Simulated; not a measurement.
# LiZnP, PBE: a self-consistent calculation at fixed positions

Program: an electronic-structure code (development build), plane waves with its own PAW datasets. The cell is strained, with displaced atoms. It was generated, and needn't be a real material.

## Input

Lengths are in Å, energies in eV and positions fractional. Keys for the starting density, mixing and convergence are left out.

```yaml
crystal:
  lattice:
    - [0.119544, 2.935782, 3.013602]
    - [3.035518, 0.118222, 3.014924]
    - [2.975574, 2.87716, 0.178166]
  atoms:
    - { symbol: Li, position: [0.73379, 0.74637, 0.751314] }
    - { symbol: Zn, position: [0.213862, 0.278844, 0.265549] }
    - { symbol: P, position: [0.032885, 0.995159, 0.988304] }
kpoints:
  mp_grid: { grid: [5, 5, 6], shift: [0.0, 0.5, 0.5] }
magnetization:
  spin_polarized: false
scf:
  occupations: { method: fermi_dirac, width: 0.0185 }
  lower_state_search: "off"
hamiltonian:
  pseudopotentials: { kind: paw }
  xc: pbe
basis:
  ecutwfc: 420
```

## Result

- Free energy: -4280.9109 eV per cell, -1426.9703 eV per atom (its zero depends on the PAW datasets)
- Energy extrapolated to zero smearing: -4280.9109 eV per cell
- Valence electrons: 20
- k-points at the start of the run: 75
- Spin: not polarised

Electrons near each atom are the smooth valence density's integral over a sphere (radii in Å: Li 1.40, Zn 1.40, P 1.39). The spheres may overlap, only waves up to 11 Å⁻¹ are summed, and the values aren't ionic charges.

| Atom | Electrons |
|---|---|
| Li 1 | 2.96 |
| Zn 2 | 11.30 |
| P 3 | 4.64 |

Long-wave Fourier components of the smooth valence density, as the integral over the cell of the density times exp(-iG·r), in electrons:

| h k l | d, Å | Re | Im |
|---|---|---|---|
| 1 1 1 | 3.514 | 3.19 | 6.83 |
| 1 0 0 | 3.331 | 3.96 | -7.17 |
| 0 1 0 | 3.326 | 0.61 | -6.69 |
| 0 0 1 | 3.240 | 1.28 | -6.62 |
| 0 1 1 | 2.941 | -8.09 | 2.46 |
| 1 1 0 | 2.917 | -8.39 | -0.93 |
| 1 0 1 | 2.843 | -8.30 | -1.45 |
| 1 2 1 | 2.136 | 8.56 | -1.38 |
| 2 1 1 | 2.100 | 8.43 | 1.38 |
| 1 1 2 | 2.063 | 8.34 | -0.83 |
| 1 -1 0 | 2.026 | 7.69 | 2.63 |
| 1 0 -1 | 2.011 | 7.81 | 2.15 |
| 0 1 -1 | 1.977 | 7.99 | -0.49 |
| 2 2 1 | 1.820 | -0.34 | -4.53 |

This state isn't known to be the ground state.
